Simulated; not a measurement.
# AsGe, a composed functional: a self-consistent calculation at fixed positions

Program: an electronic-structure code (development build), plane waves with its own PAW datasets. The cell matches entry 1528444 of the Crystallography Open Database, at 0.997 times its volume per atom.

## Input

Lengths are in Å, energies in eV and positions fractional. Keys for the starting density, mixing and convergence are left out.

```yaml
crystal:
  lattice:
    - [-1.85546269, 1.85546269, 2.91280172]
    - [1.85546269, -1.85546269, 2.91280172]
    - [1.85546269, 1.85546269, -2.91280172]
  atoms:
    - { symbol: As, position: [0.414, 0.414, 0.0] }
    - { symbol: Ge, position: [0.0, 0.0, 0.0] }
kpoints:
  mp_grid: { grid: [6, 6, 7], shift: [0.5, 0.5, 0.5] }
magnetization:
  spin_polarized: false
scf:
  occupations: { method: methfessel_paxton, width: 0.0859 }
  lower_state_search: "off"
hamiltonian:
  pseudopotentials: { kind: paw }
  xc: { exchange: r2scan, correlation: pbe }
basis:
  ecutwfc: 500
```

## Result

- Free energy: -9166.1615 eV per cell, -4583.0807 eV per atom (its zero depends on the PAW datasets)
- Energy extrapolated to zero smearing: -9166.1613 eV per cell
- Valence electrons: 29
- k-points at the start of the run: 75
- Spin: not polarised

Electrons near each atom are the smooth valence density's integral over a sphere (radii in Å: As 1.40, Ge 1.40). The spheres may overlap, only waves up to 11 Å⁻¹ are summed, and the values aren't ionic charges.

| Atom | Electrons |
|---|---|
| As 1 | 14.15 |
| Ge 2 | 12.93 |

Long-wave Fourier components of the smooth valence density, as its integral over the cell times exp(-iG·r), in electrons:

| h k l | d, Å | Re | Im |
|---|---|---|---|
| 0 1 0 | 3.130 | 1.00 | -5.31 |
| 0 1 -1 | 3.130 | 1.00 | -5.31 |
| 1 0 0 | 3.130 | 1.00 | -5.31 |
| 1 0 -1 | 3.130 | 1.00 | -5.31 |
| 1 1 -1 | 2.913 | 14.1 | 8.74 |
| 1 -1 0 | 2.624 | 18.0 | 0.00 |
| 0 0 1 | 2.624 | 18.0 | 0.00 |
| 0 2 -1 | 1.950 | 10.4 | 6.10 |
| 1 1 0 | 1.950 | 10.4 | 6.10 |
| 1 1 -2 | 1.950 | 10.4 | 6.10 |
| 2 0 -1 | 1.950 | 10.4 | 6.10 |
| 1 -1 -1 | 1.855 | 13.4 | 0.00 |
| 1 -1 1 | 1.855 | 13.4 | 0.00 |
| 1 2 -1 | 1.720 | 6.64 | -5.95 |

This state isn't known to be the ground state.
